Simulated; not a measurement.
# Se2HoRb, PBE: a self-consistent calculation at fixed positions

Program: an electronic-structure code (development build), plane waves with its own PAW datasets. The cell is strained, with displaced atoms. It was generated, and needn't be a real material.

## Input

Lengths are in Å, energies in eV and positions fractional. Keys for the starting density, mixing and convergence are left out.

```yaml
crystal:
  lattice:
    - [2.087871, 3.599797, -0.024491]
    - [-2.050241, 3.578071, -0.071783]
    - [-1.973734, 1.08078, 8.347708]
  atoms:
    - { symbol: Se, position: [0.241293, 0.425988, 0.67625] }
    - { symbol: Se, position: [0.813047, 0.414547, 0.299915] }
    - { symbol: Ho, position: [0.560088, 0.963868, 0.492456] }
    - { symbol: Rb, position: [0.023852, 0.955471, 0.032214] }
kpoints:
  mp_grid: { grid: [5, 5, 2], shift: [0.0, 0.5, 0.5] }
magnetization:
  spin_polarized: true
scf:
  occupations: { method: fermi_dirac, width: 0.1141 }
hamiltonian:
  pseudopotentials: { kind: paw }
  xc: pbe
basis:
  ecutwfc: 420
```

## Result

- Free energy: -25530.9209 eV per cell, -6382.7302 eV per atom (its zero depends on the PAW datasets)
- Energy extrapolated to zero smearing: -25530.8941 eV per cell
- Valence electrons: 62
- k-points at the start of the run: 25
- Spin: collinear
- Total spin moment of the cell: about 4.0 μB

Electrons near each atom are the smooth valence density's integral over a sphere (radii in Å: Se 1.40, Ho 1.40, Rb 1.40). The spheres may overlap, only waves up to 11 Å⁻¹ are summed, and the values aren't ionic charges. The spin moments are the program's own, from other spheres that don't overlap.

| Atom | Electrons | Spin moment, μB |
|---|---|---|
| Se 1 | 15.13 | 0.04 |
| Se 2 | 15.13 | 0.03 |
| Ho 3 | 18.85 | 3.77 |
| Rb 4 | 7.48 | 0.00 |

Long-wave Fourier components of the smooth valence density, as its integral over the cell times exp(-iG·r), in electrons:

| h k l | d, Å | Re | Im |
|---|---|---|---|
| 0 0 1 | 8.384 | -23.2 | -3.37 |
| 0 0 2 | 4.192 | 2.83 | -3.53 |
| 1 0 0 | 3.568 | -3.49 | 3.84 |
| 1 1 0 | 3.565 | -14.1 | 1.42 |
| 0 1 1 | 3.516 | -2.27 | 0.95 |
| 0 1 0 | 3.461 | -1.90 | -6.81 |
| 1 0 -1 | 3.456 | -4.56 | -0.07 |
| 1 1 1 | 3.427 | 1.14 | -9.73 |
| 1 1 -1 | 3.152 | 39.3 | 4.29 |
| 1 0 1 | 3.134 | 35.6 | -7.75 |
| 0 1 2 | 3.061 | 30.1 | 13.7 |
| 0 1 -1 | 2.955 | -1.36 | 3.21 |
| 1 0 -2 | 2.920 | 2.83 | 3.46 |
| 1 1 2 | 2.886 | 6.23 | 7.81 |

This state isn't known to be the ground state. An open f shell has many self-consistent states, and a run often ends in a higher one.
